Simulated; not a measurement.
# Be2Pt3S4, PBE: a self-consistent calculation at fixed positions

Program: an electronic-structure code (development build), plane waves with its own PAW datasets. The cell is a known structure type with other elements put in, at an estimated volume. It was generated, and needn't be a real material.

## Input

Lengths are in Å, energies in eV and positions fractional. Keys for the starting density, mixing and convergence are left out.

```yaml
crystal:
  lattice:
    - [-2.814799, 4.775026, 0.0]
    - [2.814799, 0.0, 5.858658]
    - [2.814799, 4.775026, 0.0]
  atoms:
    - { symbol: Be, position: [0.343, 0.686, 0.657] }
    - { symbol: Be, position: [0.657, 0.314, 0.343] }
    - { symbol: Pt, position: [0.0, 0.0, 0.0] }
    - { symbol: S, position: [0.29, 0.24, 0.05] }
    - { symbol: S, position: [0.95, 0.24, 0.71] }
    - { symbol: S, position: [0.71, 0.76, 0.95] }
    - { symbol: S, position: [0.05, 0.76, 0.29] }
    - { symbol: Pt, position: [0.0, 0.0, 0.5] }
    - { symbol: Pt, position: [0.5, 0.0, 0.0] }
kpoints:
  mp_grid: { grid: [4, 3, 4], shift: [0.0, 0.5, 0.0] }
magnetization:
  spin_polarized: false
scf:
  occupations: { method: fermi_dirac, width: 0.0102 }
  lower_state_search: "off"
hamiltonian:
  pseudopotentials: { kind: paw }
  xc: pbe
basis:
  ecutwfc: 420
```

## Result

- Free energy: -41352.5236 eV per cell, -4594.7248 eV per atom (its zero depends on the PAW datasets)
- Energy extrapolated to zero smearing: -41352.5225 eV per cell
- Valence electrons: 82
- k-points at the start of the run: 17
- Spin: not polarised

Electrons near each atom are the smooth valence density's integral over a sphere (radii in Å: Be 1.31, Pt 1.40, S 1.32). The spheres may overlap, only waves up to 11 Å⁻¹ are summed, and the values aren't ionic charges.

| Atom | Electrons |
|---|---|
| Be 1 | 1.02 |
| Be 2 | 1.02 |
| Pt 3 | 18.04 |
| S 4 | 6.22 |
| S 5 | 6.22 |
| S 6 | 6.22 |
| S 7 | 6.22 |
| Pt 8 | 18.09 |
| Pt 9 | 18.09 |

Long-wave Fourier components of the smooth valence density, as its integral over the cell times exp(-iG·r), in electrons:

| h k l | d, Å | Re | Im |
|---|---|---|---|
| 0 1 0 | 5.859 | 46.7 | 0.00 |
| 1 0 1 | 4.775 | -21.7 | 0.00 |
| 0 0 1 | 4.481 | 18.9 | 0.00 |
| 0 1 1 | 4.481 | 18.9 | 0.00 |
| 1 0 0 | 4.481 | 18.9 | 0.00 |
| 1 -1 0 | 4.481 | 18.9 | 0.00 |
| 1 -1 1 | 3.701 | -13.7 | 0.00 |
| 1 1 1 | 3.701 | -13.7 | 0.00 |
| 0 1 -1 | 3.042 | 8.39 | 0.00 |
| 0 2 1 | 3.042 | 8.40 | 0.00 |
| 1 1 0 | 3.042 | 8.39 | 0.00 |
| 1 -2 0 | 3.042 | 8.40 | 0.00 |
| 0 2 0 | 2.929 | 21.6 | 0.00 |
| 1 -1 -1 | 2.815 | -0.36 | 0.00 |

This state isn't known to be the ground state.
